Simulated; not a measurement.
# Ba2Te2, r2SCAN with spin-orbit coupling: a self-consistent calculation at fixed positions

Program: an electronic-structure code (development build), plane waves with its own PAW datasets. The cell is strained, with displaced atoms. It was generated, and needn't be a real material.

## Input

Lengths are in Å, energies in eV and positions fractional. Keys for the starting density, mixing and convergence are left out.

```yaml
crystal:
  lattice:
    - [-3.435961, -0.013323, 3.452792]
    - [3.500964, -0.090275, 3.517795]
    - [-0.076952, 7.042904, -0.103598]
  atoms:
    - { symbol: Ba, position: [0.992996, 0.034268, 0.039155] }
    - { symbol: Ba, position: [0.494924, 0.487891, 0.522117] }
    - { symbol: Te, position: [0.971187, 0.971195, 0.45414] }
    - { symbol: Te, position: [0.444254, 0.463236, 0.017071] }
kpoints:
  mp_grid: { grid: [4, 4, 3], shift: [0.5, 0.0, 0.0] }
magnetization:
  noncollinear: true
  spin_orbit: true
scf:
  occupations: { method: gaussian, width: 0.252 }
hamiltonian:
  pseudopotentials: { kind: paw_fr }
  xc: r2scan
basis:
  ecutwfc: 500
```

## Result

- Free energy: -25876.5218 eV per cell, -6469.1304 eV per atom (its zero depends on the PAW datasets)
- Energy extrapolated to zero smearing: -25876.5218 eV per cell
- Valence electrons: 52
- k-points at the start of the run: 24
- Spin: spinor wavefunctions, with every site's spin moment under 0.01 μB

Electrons near each atom are the smooth valence density's integral over a sphere (radii in Å: Ba 1.40, Te 1.40). The spheres may overlap, only waves up to 11 Å⁻¹ are summed, and the values aren't ionic charges.

| Atom | Electrons |
|---|---|
| Ba 1 | 7.42 |
| Ba 2 | 7.33 |
| Te 3 | 14.28 |
| Te 4 | 14.26 |

Long-wave Fourier components of the smooth valence density, as its integral over the cell times exp(-iG·r), in electrons:

| h k l | d, Å | Re | Im |
|---|---|---|---|
| 0 0 1 | 7.039 | 0.41 | -6.53 |
| 0 1 0 | 4.960 | 0.06 | -2.49 |
| 1 0 0 | 4.871 | 0.61 | -2.04 |
| 0 1 -1 | 4.126 | -12.6 | -1.39 |
| 1 0 -1 | 4.016 | -12.2 | -1.57 |
| 1 0 1 | 3.996 | -11.6 | -9.72 |
| 0 1 1 | 3.987 | -12.3 | -9.38 |
| 0 0 2 | 3.520 | 27.7 | 0.33 |
| 1 1 0 | 3.484 | 27.5 | 9.42 |
| 1 -1 0 | 3.467 | 29.7 | 2.19 |
| 1 1 -1 | 3.159 | -2.14 | 4.90 |
| 1 -1 1 | 3.138 | 0.48 | -1.94 |
| 1 1 1 | 3.087 | 0.58 | -2.75 |
| 1 -1 -1 | 3.084 | -0.26 | 6.29 |

This state isn't known to be the ground state.
